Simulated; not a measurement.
# Fe3N3B, PBE: a self-consistent calculation at fixed positions

Program: an electronic-structure code (development build), plane waves with its own PAW datasets. The cell is a known structure type with other elements put in, at an estimated volume. It was generated, and needn't be a real material.

## Input

Lengths are in Å, energies in eV and positions fractional. Keys for the starting density, mixing and convergence are left out.

```yaml
crystal:
  lattice:
    - [2.88846919, 0.0, 0.0]
    - [0.0, 2.92610032, 0.0]
    - [0.0, 0.0, 7.1905918]
  atoms:
    - { symbol: Fe, position: [0.0, 0.0, 0.0], spin: 4.0 }
    - { symbol: Fe, position: [0.5, 0.5, 0.267], spin: 4.0 }
    - { symbol: Fe, position: [0.5, 0.5, 0.733], spin: -4.0 }
    - { symbol: "N", position: [0.5, 0.5, 0.0] }
    - { symbol: "N", position: [0.0, 0.0, 0.3263] }
    - { symbol: "N", position: [0.0, 0.0, 0.6737] }
    - { symbol: B, position: [0.0, 0.0, 0.5] }
kpoints:
  mp_grid: { grid: [6, 6, 3], shift: [0.0, 0.0, 0.0] }
magnetization:
  spin_polarized: true
scf:
  occupations: { method: fermi_dirac, width: 0.0946 }
hamiltonian:
  pseudopotentials: { kind: paw }
  xc: pbe
basis:
  ecutwfc: 420
```

## Result

- Free energy: -14747.1697 eV per cell, -2106.7385 eV per atom (its zero depends on the PAW datasets)
- Energy extrapolated to zero smearing: -14747.1024 eV per cell
- Valence electrons: 66
- k-points at the start of the run: 32
- Spin: collinear
- Total spin moment of the cell: about 2.8 μB

Electrons near each atom are the smooth valence density's integral over a sphere (radii in Å: Fe 1.40, N 1.02, B 1.15). The spheres may overlap, only waves up to 11 Å⁻¹ are summed, and the values aren't ionic charges. The spin moments are the program's own, from other spheres that don't overlap.

| Atom | Electrons | Spin moment, μB |
|---|---|---|
| Fe 1 | 16.02 | 2.53 |
| Fe 2 | 16.13 | 2.62 |
| Fe 3 | 16.12 | -2.60 |
| N 4 | 5.05 | 0.03 |
| N 5 | 5.39 | 0.09 |
| N 6 | 5.39 | -0.04 |
| B 7 | 5.20 | 0.01 |

Long-wave Fourier components of the smooth valence density, as its integral over the cell times exp(-iG·r), in electrons:

| h k l | d, Å | Re | Im |
|---|---|---|---|
| 0 0 1 | 7.191 | 9.54 | -0.01 |
| 0 0 2 | 3.595 | -10.8 | 0.00 |
| 0 1 0 | 2.926 | -6.51 | 0.00 |
| 1 0 0 | 2.889 | -6.49 | 0.00 |
| 0 1 1 | 2.710 | 5.78 | 0.00 |
| 0 1 -1 | 2.710 | 5.78 | 0.00 |
| 1 0 1 | 2.680 | 5.78 | 0.00 |
| 1 0 -1 | 2.680 | 5.78 | 0.00 |
| 0 0 3 | 2.397 | 23.3 | -0.02 |
| 0 1 2 | 2.269 | 23.2 | -0.01 |
| 0 1 -2 | 2.269 | 23.2 | 0.01 |
| 1 0 2 | 2.252 | 23.1 | -0.01 |
| 1 0 -2 | 2.252 | 23.1 | 0.01 |
| 1 1 0 | 2.056 | 33.2 | 0.00 |

This state isn't known to be the ground state.
